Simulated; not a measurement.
# PdPtF6, r2SCAN: a self-consistent calculation at fixed positions

Program: an electronic-structure code (development build), plane waves with its own PAW datasets. The cell matches entry 1538920 of the Crystallography Open Database, at 1.007 times its volume per atom.

## Input

Lengths are in Å, energies in eV and positions fractional. Keys for the starting density, mixing and convergence are left out.

```yaml
crystal:
  lattice:
    - [5.049442, 0.0, 0.0]
    - [-2.524721, 4.372949, 0.0]
    - [0.0, -2.915296, 4.782838]
  atoms:
    - { symbol: Pd, position: [0.0, 0.0, 0.0] }
    - { symbol: Pt, position: [0.5, 0.0, 0.5] }
    - { symbol: F, position: [0.2743, 0.1651, 0.7361] }
    - { symbol: F, position: [0.571, 0.8453, 0.7361] }
    - { symbol: F, position: [0.8908, 0.4618, 0.7361] }
    - { symbol: F, position: [0.7257, 0.8349, 0.2639] }
    - { symbol: F, position: [0.429, 0.1547, 0.2639] }
    - { symbol: F, position: [0.1092, 0.5382, 0.2639] }
kpoints:
  mp_grid: { grid: [4, 5, 4], shift: [0.0, 0.5, 0.0] }
magnetization:
  spin_polarized: false
scf:
  occupations: { method: fermi_dirac }
  lower_state_search: "off"
hamiltonian:
  pseudopotentials: { kind: paw }
  xc: r2scan
basis:
  ecutwfc: 500
```

## Result

- Free energy: -24374.9199 eV per cell, -3046.8650 eV per atom (its zero depends on the PAW datasets)
- Energy extrapolated to zero smearing: -24374.7866 eV per cell
- Valence electrons: 78
- k-points at the start of the run: 42
- Spin: not polarised

Electrons near each atom are the smooth valence density's integral over a sphere (radii in Å: Pd 1.40, Pt 1.40, F 0.96). The spheres may overlap, only waves up to 11 Å⁻¹ are summed, and the values aren't ionic charges.

| Atom | Electrons |
|---|---|
| Pd 1 | 16.87 |
| Pt 2 | 17.69 |
| F 3 | 6.73 |
| F 4 | 6.73 |
| F 5 | 6.73 |
| F 6 | 6.73 |
| F 7 | 6.73 |
| F 8 | 6.73 |

Long-wave Fourier components of the smooth valence density, as its integral over the cell times exp(-iG·r), in electrons:

| h k l | d, Å | Re | Im |
|---|---|---|---|
| 0 0 1 | 4.783 | -2.76 | 0.00 |
| 0 1 -1 | 4.183 | -2.77 | 0.00 |
| 1 0 0 | 4.183 | -2.77 | 0.00 |
| 1 -1 0 | 4.183 | -2.77 | 0.00 |
| 0 1 0 | 3.734 | 26.7 | 0.00 |
| 1 0 -1 | 3.734 | 26.7 | 0.00 |
| 1 -1 1 | 3.734 | 26.7 | 0.00 |
| 1 0 1 | 2.773 | 20.1 | 0.00 |
| 1 -1 -1 | 2.773 | 20.1 | 0.00 |
| 0 1 -2 | 2.773 | 20.1 | 0.00 |
| 1 1 -1 | 2.525 | 4.64 | 0.00 |
| 1 -2 1 | 2.525 | 4.64 | 0.00 |
| 2 -1 0 | 2.525 | 4.64 | 0.00 |
| 0 1 1 | 2.399 | 3.55 | 0.00 |

This state isn't known to be the ground state.
